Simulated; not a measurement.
# Dy4Pb2Pd4, PBE: a self-consistent calculation at fixed positions

Program: an electronic-structure code (development build), plane waves with its own PAW datasets. The cell is strained, with displaced atoms. It was generated, and needn't be a real material.

## Input

Lengths are in Å, energies in eV and positions fractional. Keys for the starting density, mixing and convergence are left out.

```yaml
crystal:
  lattice:
    - [7.581227, -0.037603, -0.169789]
    - [-0.037603, 7.821448, 0.080396]
    - [-0.080117, 0.037936, 3.74371]
  atoms:
    - { symbol: Dy, position: [0.172705, 0.67073, 0.518649] }
    - { symbol: Dy, position: [0.327943, 0.199692, 0.46578] }
    - { symbol: Dy, position: [0.833548, 0.315094, 0.477521] }
    - { symbol: Dy, position: [0.674286, 0.813172, 0.50516] }
    - { symbol: Pb, position: [0.994389, 0.992658, 0.987047] }
    - { symbol: Pb, position: [0.496086, 0.493143, 0.971396] }
    - { symbol: Pd, position: [0.389681, 0.87395, 0.998347] }
    - { symbol: Pd, position: [0.124823, 0.392804, 0.992473] }
    - { symbol: Pd, position: [0.618646, 0.128514, 0.968252] }
    - { symbol: Pd, position: [0.869879, 0.624052, 0.990662] }
kpoints:
  mp_grid: { grid: [3, 3, 5], shift: [0.5, 0.5, 0.5] }
magnetization:
  spin_polarized: false
scf:
  occupations: { method: fermi_dirac }
  lower_state_search: "off"
hamiltonian:
  pseudopotentials: { kind: paw }
  xc: pbe
basis:
  ecutwfc: 420
```

## Result

- Free energy: -94118.8160 eV per cell, -9411.8816 eV per atom (its zero depends on the PAW datasets)
- Energy extrapolated to zero smearing: -94117.2551 eV per cell
- Valence electrons: 180
- k-points at the start of the run: 23
- Spin: not polarised

Electrons near each atom are the smooth valence density's integral over a sphere (radii in Å: Dy 1.40, Pb 1.40, Pd 1.40). The spheres may overlap, only waves up to 11 Å⁻¹ are summed, and the values aren't ionic charges.

| Atom | Electrons |
|---|---|
| Dy 1 | 17.96 |
| Dy 2 | 17.95 |
| Dy 3 | 17.95 |
| Dy 4 | 17.97 |
| Pb 5 | 12.08 |
| Pb 6 | 12.15 |
| Pd 7 | 17.34 |
| Pd 8 | 17.44 |
| Pd 9 | 17.38 |
| Pd 10 | 17.41 |

Long-wave Fourier components of the smooth valence density, as its integral over the cell times exp(-iG·r), in electrons:

| h k l | d, Å | Re | Im |
|---|---|---|---|
| 0 1 0 | 7.820 | -4.94 | -0.04 |
| 1 0 0 | 7.576 | -1.17 | 0.95 |
| 1 -1 0 | 5.466 | -21.1 | 3.09 |
| 1 1 0 | 5.417 | -24.4 | 4.95 |
| 0 2 0 | 3.910 | -19.4 | 1.55 |
| 2 0 0 | 3.788 | -11.0 | 1.74 |
| 0 0 1 | 3.740 | 14.5 | 3.68 |
| 1 -2 0 | 3.487 | 3.97 | -1.06 |
| 1 2 0 | 3.462 | 4.35 | -3.80 |
| 2 -1 0 | 3.421 | -3.14 | 1.27 |
| 1 0 -1 | 3.413 | -0.11 | 1.55 |
| 0 1 1 | 3.401 | -3.64 | 0.95 |
| 2 1 0 | 3.397 | 10.9 | 0.76 |
| 0 1 -1 | 3.348 | 5.88 | 2.37 |

This state isn't known to be the ground state.
